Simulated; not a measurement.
# As5ZnSe, r2SCAN: a self-consistent calculation at fixed positions

Program: an electronic-structure code (development build), plane waves with its own PAW datasets. The cell is a known structure type with other elements put in, then strained and with its atoms displaced. It was generated, and needn't be a real material.

## Input

Lengths are in Å, energies in eV and positions fractional. Keys for the starting density, mixing and convergence are left out.

```yaml
crystal:
  lattice:
    - [4.306108, -0.016294, -0.015245]
    - [-0.016294, 4.294899, -0.017677]
    - [-0.026776, -0.031048, 7.58053]
  atoms:
    - { symbol: As, position: [0.517, 0.997817, 0.725106] }
    - { symbol: As, position: [0.989702, 0.496548, 0.730007] }
    - { symbol: As, position: [0.522645, 0.013786, 0.282342] }
    - { symbol: As, position: [0.015783, 0.524042, 0.269376] }
    - { symbol: As, position: [0.99586, 0.996039, 0.994394] }
    - { symbol: Zn, position: [0.480254, 0.518101, 0.99398] }
    - { symbol: Se, position: [0.99889, 0.999623, 0.508899] }
kpoints:
  mp_grid: { grid: [4, 4, 3], shift: [0.5, 0.0, 0.0] }
magnetization:
  spin_polarized: false
scf:
  occupations: { method: gaussian, width: 0.0201 }
  lower_state_search: "off"
hamiltonian:
  pseudopotentials: { kind: paw }
  xc: r2scan
basis:
  ecutwfc: 500
```

## Result

- Free energy: -33122.2180 eV per cell, -4731.7454 eV per atom (its zero depends on the PAW datasets)
- Energy extrapolated to zero smearing: -33122.2170 eV per cell
- Valence electrons: 103
- k-points at the start of the run: 24
- Spin: not polarised

Electrons near each atom are the smooth valence density's integral over a sphere (radii in Å: As 1.40, Zn 1.40, Se 1.40). The spheres may overlap, only waves up to 11 Å⁻¹ are summed, and the values aren't ionic charges.

| Atom | Electrons |
|---|---|
| As 1 | 13.83 |
| As 2 | 13.82 |
| As 3 | 13.78 |
| As 4 | 13.77 |
| As 5 | 13.80 |
| Zn 6 | 11.00 |
| Se 7 | 15.04 |

Long-wave Fourier components of the smooth valence density, as its integral over the cell times exp(-iG·r), in electrons:

| h k l | d, Å | Re | Im |
|---|---|---|---|
| 0 0 1 | 7.580 | 1.83 | 1.85 |
| 1 0 0 | 4.306 | 15.3 | 1.75 |
| 0 1 0 | 4.295 | 15.2 | 2.12 |
| 0 0 2 | 3.790 | -10.5 | 1.06 |
| 1 0 -1 | 3.756 | -7.49 | -2.03 |
| 0 1 -1 | 3.750 | -12.2 | 0.56 |
| 1 0 1 | 3.733 | -10.3 | -0.80 |
| 0 1 1 | 3.724 | -10.6 | 2.06 |
| 1 -1 0 | 3.052 | -11.0 | 2.89 |
| 1 1 0 | 3.029 | -10.2 | 5.55 |
| 1 0 -2 | 2.855 | 11.1 | -0.60 |
| 0 1 -2 | 2.853 | 12.7 | 0.80 |
| 1 0 2 | 2.835 | 11.5 | -4.63 |
| 1 -1 1 | 2.832 | 12.1 | 2.91 |

This state isn't known to be the ground state.
